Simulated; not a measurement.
# LiZnAs, PBE: a self-consistent calculation at fixed positions

Program: an electronic-structure code (development build), plane waves with its own PAW datasets. The cell is a known structure type with other elements put in, at an estimated volume. It was generated, and needn't be a real material.

## Input

Lengths are in Å, energies in eV and positions fractional. Keys for the starting density, mixing and convergence are left out.

```yaml
crystal:
  lattice:
    - [0.0, 3.015097, 3.015097]
    - [3.015097, 0.0, 3.015097]
    - [3.015097, 3.015097, 0.0]
  atoms:
    - { symbol: Li, position: [0.75, 0.75, 0.75] }
    - { symbol: Zn, position: [0.25, 0.25, 0.25] }
    - { symbol: As, position: [0.0, 0.0, 0.0] }
kpoints:
  mp_grid: { grid: [5, 5, 5], shift: [0.0, 0.0, 0.0] }
magnetization:
  spin_polarized: false
scf:
  occupations: { method: fermi_dirac }
  lower_state_search: "off"
hamiltonian:
  pseudopotentials: { kind: paw }
  xc: pbe
basis:
  ecutwfc: 420
```

## Result

- Free energy: -8381.3853 eV per cell, -2793.7951 eV per atom (its zero depends on the PAW datasets)
- Energy extrapolated to zero smearing: -8381.3842 eV per cell
- Valence electrons: 30
- k-points at the start of the run: 10
- Spin: not polarised

Electrons near each atom are the smooth valence density's integral over a sphere (radii in Å: Li 1.40, Zn 1.40, As 1.40). The spheres may overlap, only waves up to 11 Å⁻¹ are summed, and the values aren't ionic charges.

| Atom | Electrons |
|---|---|
| Li 1 | 2.79 |
| Zn 2 | 11.20 |
| As 3 | 14.22 |

Long-wave Fourier components of the smooth valence density, as its integral over the cell times exp(-iG·r), in electrons:

| h k l | d, Å | Re | Im |
|---|---|---|---|
| 0 0 1 | 3.482 | 11.1 | -7.07 |
| 0 1 0 | 3.482 | 11.1 | -7.07 |
| 1 0 0 | 3.482 | 11.1 | -7.07 |
| 1 1 1 | 3.482 | 11.1 | 7.07 |
| 0 1 1 | 3.015 | -0.14 | 0.00 |
| 1 0 1 | 3.015 | -0.14 | 0.00 |
| 1 1 0 | 3.015 | -0.14 | 0.00 |
| 0 1 -1 | 2.132 | 15.8 | 0.00 |
| 1 0 -1 | 2.132 | 15.8 | 0.00 |
| 1 1 2 | 2.132 | 15.8 | 0.00 |
| 1 2 1 | 2.132 | 15.8 | 0.00 |
| 1 -1 0 | 2.132 | 15.8 | 0.00 |
| 2 1 1 | 2.132 | 15.8 | 0.00 |
| 0 1 2 | 1.818 | 6.37 | 4.46 |

This state isn't known to be the ground state.
